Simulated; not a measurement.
# Ag2S4Fe2, r2SCAN +U: a self-consistent calculation at fixed positions

Program: an electronic-structure code (development build), plane waves with its own PAW datasets. The cell is strained, with displaced atoms. It was generated, and needn't be a real material.

## Input

Lengths are in Å, energies in eV and positions fractional. Keys for the starting density, mixing and convergence are left out.

```yaml
crystal:
  lattice:
    - [-0.001417, 5.619238, 0.014856]
    - [5.69032, -0.001417, -0.000803]
    - [2.845182, 2.795393, -5.130959]
  atoms:
    - { symbol: Ag, position: [0.005454, 0.018148, 0.994294] }
    - { symbol: Ag, position: [0.758773, 0.241783, 0.53239] }
    - { symbol: S, position: [0.366761, 0.445495, 0.771605] }
    - { symbol: S, position: [0.619324, 0.130521, 0.195583] }
    - { symbol: S, position: [0.835508, 0.851337, 0.760197] }
    - { symbol: S, position: [0.166028, 0.559123, 0.315826] }
    - { symbol: Fe, position: [0.471044, 0.517815, 0.969006] }
    - { symbol: Fe, position: [0.227082, 0.716375, 0.534282] }
kpoints:
  mp_grid: { grid: [4, 4, 4], shift: [0.5, 0.0, 0.5] }
magnetization:
  spin_polarized: true
scf:
  occupations: { method: fermi_dirac }
hamiltonian:
  pseudopotentials: { kind: paw }
  xc: r2scan
  hubbard:
    projectors: all-electron-ortho-atomic
    sites: [{ species: Fe, l: d, u: 5.14, j: 0.68 }]
basis:
  ecutwfc: 500
```

## Result

- Free energy: -27798.6880 eV per cell, -3474.8360 eV per atom (its zero depends on the PAW datasets)
- Energy extrapolated to zero smearing: -27798.6742 eV per cell
- Valence electrons: 94
- k-points at the start of the run: 32
- Spin: collinear
- Total spin moment of the cell: about 0.0 μB

Electrons near each atom are the smooth valence density's integral over a sphere (radii in Å: Ag 1.40, S 1.32, Fe 1.40). The spheres may overlap, only waves up to 11 Å⁻¹ are summed, and the values aren't ionic charges. The spin moments are the program's own, from other spheres that don't overlap.

| Atom | Electrons | Spin moment, μB |
|---|---|---|
| Ag 1 | 18.10 | -0.01 |
| Ag 2 | 18.20 | 0.01 |
| S 3 | 6.27 | -0.03 |
| S 4 | 5.39 | 0.01 |
| S 5 | 5.59 | -0.02 |
| S 6 | 5.60 | 0.03 |
| Fe 7 | 16.18 | -3.12 |
| Fe 8 | 15.64 | 3.39 |

Long-wave Fourier components of the smooth valence density, as its integral over the cell times exp(-iG·r), in electrons:

| h k l | d, Å | Re | Im |
|---|---|---|---|
| 0 0 1 | 5.138 | 1.01 | 10.0 |
| 0 1 1 | 4.979 | 3.33 | -2.53 |
| 0 1 0 | 4.977 | -2.37 | -2.51 |
| 1 0 0 | 4.941 | 3.71 | -0.77 |
| 1 0 1 | 4.919 | -3.31 | -4.12 |
| 1 -1 0 | 3.999 | -0.11 | 11.7 |
| 1 1 1 | 3.997 | 0.32 | 3.92 |
| 1 -1 -1 | 3.162 | 49.8 | -6.06 |
| 1 1 0 | 3.160 | 47.9 | 14.0 |
| 1 -1 1 | 3.150 | 46.9 | 9.23 |
| 1 1 2 | 3.150 | 45.7 | -11.3 |
| 0 1 2 | 2.935 | -0.87 | -8.12 |
| 0 1 -1 | 2.934 | 6.55 | 2.87 |
| 1 0 -1 | 2.932 | -1.40 | -1.43 |

This state isn't known to be the ground state.
